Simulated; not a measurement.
# O8P2Cs2, PBE: a self-consistent calculation at fixed positions

Program: an electronic-structure code (development build), plane waves with its own PAW datasets. The cell is a known structure type with other elements put in, then strained and with its atoms displaced. It was generated, and needn't be a real material.

## Input

Lengths are in Å, energies in eV and positions fractional. Keys for the starting density, mixing and convergence are left out.

```yaml
crystal:
  lattice:
    - [0.005624, 5.351621, -0.003362]
    - [5.312799, 0.005624, 0.144476]
    - [2.473045, 2.682955, -6.957231]
  atoms:
    - { symbol: O, position: [0.668165, 0.439198, 0.107632] }
    - { symbol: O, position: [0.207673, 0.456646, 0.616857] }
    - { symbol: O, position: [0.208733, 0.436704, 0.119648] }
    - { symbol: O, position: [0.195551, 0.914532, 0.619758] }
    - { symbol: O, position: [0.076346, 0.825275, 0.370447] }
    - { symbol: O, position: [0.544361, 0.792625, 0.86864] }
    - { symbol: O, position: [0.561176, 0.786634, 0.384586] }
    - { symbol: O, position: [0.571458, 0.355976, 0.86828] }
    - { symbol: P, position: [0.535734, 0.507031, 0.982902] }
    - { symbol: P, position: [0.254049, 0.755708, 0.499287] }
    - { symbol: Cs, position: [0.993115, 0.000541, 0.00407] }
    - { symbol: Cs, position: [0.760099, 0.243218, 0.498273] }
kpoints:
  mp_grid: { grid: [4, 4, 3], shift: [0.5, 0.0, 0.5] }
magnetization:
  spin_polarized: false
scf:
  occupations: { method: gaussian, width: 0.1667 }
  lower_state_search: "off"
hamiltonian:
  pseudopotentials: { kind: paw }
  xc: pbe
basis:
  ecutwfc: 420
```

## Result

- Free energy: -17387.4041 eV per cell, -1448.9503 eV per atom (its zero depends on the PAW datasets)
- Energy extrapolated to zero smearing: -17387.2519 eV per cell
- Valence electrons: 76
- k-points at the start of the run: 24
- Spin: not polarised

Electrons near each atom are the smooth valence density's integral over a sphere (radii in Å: O 0.95, P 1.39, Cs 1.40). The spheres may overlap, only waves up to 11 Å⁻¹ are summed, and the values aren't ionic charges.

| Atom | Electrons |
|---|---|
| O 1 | 5.98 |
| O 2 | 5.68 |
| O 3 | 5.53 |
| O 4 | 5.92 |
| O 5 | 5.67 |
| O 6 | 5.75 |
| O 7 | 5.69 |
| O 8 | 6.01 |
| P 9 | 11.52 |
| P 10 | 10.13 |
| Cs 11 | 6.72 |
| Cs 12 | 6.72 |

Long-wave Fourier components of the smooth valence density, as its integral over the cell times exp(-iG·r), in electrons:

| h k l | d, Å | Re | Im |
|---|---|---|---|
| 0 0 1 | 7.020 | -0.27 | 0.89 |
| 0 1 0 | 5.055 | -5.74 | 5.65 |
| 1 0 1 | 5.003 | -4.27 | 3.38 |
| 1 0 0 | 4.998 | -5.33 | -3.77 |
| 0 1 1 | 4.878 | -6.06 | -6.08 |
| 1 1 1 | 3.772 | 1.51 | 0.05 |
| 1 -1 0 | 3.764 | 2.28 | 0.19 |
| 0 1 -1 | 3.607 | -10.7 | -9.35 |
| 1 0 2 | 3.525 | -11.0 | -9.22 |
| 1 0 -1 | 3.521 | -9.98 | 12.6 |
| 0 0 2 | 3.510 | 13.7 | 0.42 |
| 0 1 2 | 3.420 | -11.3 | 8.15 |
| 1 1 0 | 3.376 | 16.4 | -1.93 |
| 1 -1 1 | 3.373 | 13.0 | -2.12 |

This state isn't known to be the ground state.
